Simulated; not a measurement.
# SbCoSc, PBE: a self-consistent calculation at fixed positions

Program: an electronic-structure code (development build), plane waves with its own PAW datasets. The cell is a known structure type with other elements put in, at an estimated volume. It was generated, and needn't be a real material.

## Input

Lengths are in Å, energies in eV and positions fractional. Keys for the starting density, mixing and convergence are left out.

```yaml
crystal:
  lattice:
    - [0.0, 3.038507, 3.038507]
    - [3.038507, 0.0, 3.038507]
    - [3.038507, 3.038507, 0.0]
  atoms:
    - { symbol: Sb, position: [0.0, 0.0, 0.0] }
    - { symbol: Co, position: [0.25, 0.25, 0.25] }
    - { symbol: Sc, position: [0.5, 0.5, 0.5] }
kpoints:
  mp_grid: { grid: [5, 5, 5], shift: [0.0, 0.0, 0.0] }
magnetization:
  spin_polarized: false
scf:
  occupations: { method: tetrahedron }
  lower_state_search: "off"
hamiltonian:
  pseudopotentials: { kind: paw }
  xc: pbe
basis:
  ecutwfc: 420
```

## Result

- Free energy: -13748.3605 eV per cell, -4582.7868 eV per atom (its zero depends on the PAW datasets)
- Valence electrons: 43
- k-points at the start of the run: 10
- Spin: not polarised

Electrons near each atom are the smooth valence density's integral over a sphere (radii in Å: Sb 1.40, Co 1.39, Sc 1.40). The spheres may overlap, only waves up to 11 Å⁻¹ are summed, and the values aren't ionic charges.

| Atom | Electrons |
|---|---|
| Sb 1 | 13.36 |
| Co 2 | 16.93 |
| Sc 3 | 9.74 |

Long-wave Fourier components of the smooth valence density, as its integral over the cell times exp(-iG·r), in electrons:

| h k l | d, Å | Re | Im |
|---|---|---|---|
| 0 0 1 | 3.509 | 2.86 | -13.6 |
| 0 1 0 | 3.509 | 2.86 | -13.6 |
| 1 0 0 | 3.509 | 2.86 | -13.6 |
| 1 1 1 | 3.509 | 2.86 | 13.6 |
| 0 1 1 | 3.038 | 2.62 | 0.00 |
| 1 0 1 | 3.038 | 2.62 | 0.00 |
| 1 1 0 | 3.038 | 2.62 | 0.00 |
| 0 1 -1 | 2.148 | 21.0 | 0.00 |
| 1 0 -1 | 2.148 | 21.0 | 0.00 |
| 1 1 2 | 2.148 | 21.0 | 0.00 |
| 1 -1 0 | 2.148 | 21.0 | 0.00 |
| 1 2 1 | 2.148 | 21.0 | 0.00 |
| 2 1 1 | 2.148 | 21.0 | 0.00 |
| 0 1 2 | 1.832 | 1.63 | 8.75 |

This state isn't known to be the ground state.
